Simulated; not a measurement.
# Be6Os2, PBE0: a self-consistent calculation at fixed positions

Program: an electronic-structure code (development build), plane waves with its own PAW datasets. The cell is a known structure type with other elements put in, at an estimated volume. It was generated, and needn't be a real material.

## Input

Lengths are in Å, energies in eV and positions fractional. Keys for the starting density, mixing and convergence are left out.

```yaml
crystal:
  lattice:
    - [4.263484, 0.0, 0.0]
    - [0.0, 4.263484, 0.0]
    - [0.0, 0.0, 4.263484]
  atoms:
    - { symbol: Be, position: [0.25, 0.0, 0.5] }
    - { symbol: Be, position: [0.5, 0.75, 0.0] }
    - { symbol: Be, position: [0.75, 0.0, 0.5] }
    - { symbol: Be, position: [0.5, 0.25, 0.0] }
    - { symbol: Be, position: [0.0, 0.5, 0.75] }
    - { symbol: Be, position: [0.0, 0.5, 0.25] }
    - { symbol: Os, position: [0.0, 0.0, 0.0] }
    - { symbol: Os, position: [0.5, 0.5, 0.5] }
kpoints:
  mp_grid: { grid: [3, 3, 3], shift: [0, 0, 0] }
magnetization:
  spin_polarized: false
scf:
  occupations: { method: cold, width: 0.0108 }
hamiltonian:
  pseudopotentials: { kind: paw }
  xc: pbe0
basis:
  ecutwfc: 420
```

## Result

The hybrid ran on the mesh above. Its free energy and density were then corrected to a 4×4×4 mesh, by adding the change that a PBE run showed between the two meshes.

- Free energy: -23322.7726 eV per cell, -2915.3466 eV per atom (its zero depends on the PAW datasets)
- Valence electrons: 44
- k-points at the start of the run: 4
- Spin: not polarised

Electrons near each atom are the smooth valence density's integral over a sphere (radii in Å: Be 1.31, Os 1.40). The spheres may overlap, only waves up to 11 Å⁻¹ are summed, and the values aren't ionic charges.

| Atom | Electrons |
|---|---|
| Be 1 | 2.46 |
| Be 2 | 2.46 |
| Be 3 | 2.46 |
| Be 4 | 2.46 |
| Be 5 | 2.46 |
| Be 6 | 2.46 |
| Os 7 | 15.28 |
| Os 8 | 15.28 |

Long-wave Fourier components of the smooth valence density, as its integral over the cell times exp(-iG·r), in electrons:

| h k l | d, Å | Re | Im |
|---|---|---|---|
| 0 1 1 | 3.015 | 17.2 | 0.00 |
| 0 1 -1 | 3.015 | 17.2 | 0.00 |
| 1 0 1 | 3.015 | 17.2 | 0.00 |
| 1 0 -1 | 3.015 | 17.2 | 0.00 |
| 1 1 0 | 3.015 | 17.2 | 0.00 |
| 1 -1 0 | 3.015 | 17.2 | 0.00 |
| 0 0 2 | 2.132 | 11.5 | 0.00 |
| 0 2 0 | 2.132 | 11.5 | 0.00 |
| 2 0 0 | 2.132 | 11.5 | 0.00 |
| 0 1 2 | 1.907 | 0.05 | 0.00 |
| 0 1 -2 | 1.907 | 0.05 | 0.00 |
| 0 2 1 | 1.907 | -0.05 | 0.00 |
| 0 2 -1 | 1.907 | -0.05 | 0.00 |
| 1 0 2 | 1.907 | -0.05 | 0.00 |

This state isn't known to be the ground state.
